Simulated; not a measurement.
# Se8Sr4Cl2, r2SCAN: a self-consistent calculation at fixed positions

Program: an electronic-structure code (development build), plane waves with its own PAW datasets. The cell is a slab in vacuum. It was generated, and needn't be a real material.

## Input

Lengths are in Å, energies in eV and positions fractional. Keys for the starting density, mixing and convergence are left out.

```yaml
crystal:
  lattice:
    - [6.711062, 0.0, 0.0]
    - [-2.26999, 6.301784, 0.0]
    - [0.0, 0.0, 19.177126]
  atoms:
    - { symbol: Se, position: [0.10363, 0.561758, 0.05624] }
    - { symbol: Se, position: [0.610426, 0.153051, 0.119589] }
    - { symbol: Se, position: [0.15149, 0.59942, 0.404748] }
    - { symbol: Se, position: [0.608072, 0.166123, 0.336085] }
    - { symbol: Sr, position: [0.338202, 0.759261, 0.21994] }
    - { symbol: Sr, position: [0.717912, 0.355646, 0.508178] }
    - { symbol: Se, position: [0.797363, 0.692886, 0.236209] }
    - { symbol: Se, position: [0.68692, 0.843688, 0.499243] }
    - { symbol: Cl, position: [0.764867, 0.290746, 0.226649] }
    - { symbol: Cl, position: [0.289456, 0.748111, 0.521824] }
    - { symbol: Se, position: [0.116885, 0.295089, 0.235545] }
    - { symbol: Se, position: [0.276149, 0.075042, 0.508412] }
    - { symbol: Sr, position: [0.987723, 0.966358, 0.368727] }
    - { symbol: Sr, position: [0.012898, 0.027573, 0.09489] }
kpoints:
  mp_grid: { grid: [3, 3, 1], shift: [0.0, 0.5, 0.0] }
magnetization:
  spin_polarized: false
scf:
  occupations: { method: fermi_dirac }
  lower_state_search: "off"
hamiltonian:
  pseudopotentials: { kind: paw }
  xc: r2scan
basis:
  ecutwfc: 500
```

## Result

- Free energy: -60219.8998 eV per cell, -4301.4214 eV per atom (its zero depends on the PAW datasets)
- Energy extrapolated to zero smearing: -60219.6841 eV per cell
- Valence electrons: 182
- k-points at the start of the run: 5
- Spin: not polarised

Electrons near each atom are the smooth valence density's integral over a sphere (radii in Å: Se 1.40, Sr 1.40, Cl 1.28). The spheres may overlap, only waves up to 11 Å⁻¹ are summed, and the values aren't ionic charges.

| Atom | Electrons |
|---|---|
| Se 1 | 14.79 |
| Se 2 | 14.92 |
| Se 3 | 14.85 |
| Se 4 | 14.88 |
| Sr 5 | 7.94 |
| Sr 6 | 7.92 |
| Se 7 | 14.92 |
| Se 8 | 14.91 |
| Cl 9 | 6.20 |
| Cl 10 | 6.20 |
| Se 11 | 14.97 |
| Se 12 | 15.00 |
| Sr 13 | 7.98 |
| Sr 14 | 7.90 |

Long-wave Fourier components of the smooth valence density, as its integral over the cell times exp(-iG·r), in electrons:

| h k l | d, Å | Re | Im |
|---|---|---|---|
| 0 0 1 | 19.177 | -35.8 | -97.1 |
| 0 0 2 | 9.589 | 14.8 | -11.4 |
| 0 0 3 | 6.392 | -36.4 | -6.08 |
| 1 0 0 | 6.314 | 13.7 | 2.13 |
| 0 1 0 | 6.302 | 11.5 | -2.64 |
| 1 0 1 | 5.997 | 23.4 | -11.9 |
| 1 0 -1 | 5.997 | 5.03 | 14.6 |
| 0 1 1 | 5.987 | -26.8 | -10.7 |
| 0 1 -1 | 5.987 | -7.02 | -11.1 |
| 1 -1 0 | 5.486 | -31.7 | 0.14 |
| 1 -1 1 | 5.274 | -2.68 | 24.2 |
| 1 -1 -1 | 5.274 | -10.8 | -9.47 |
| 1 0 2 | 5.273 | -1.11 | -15.4 |
| 1 0 -2 | 5.273 | -6.33 | -17.9 |

This state isn't known to be the ground state.
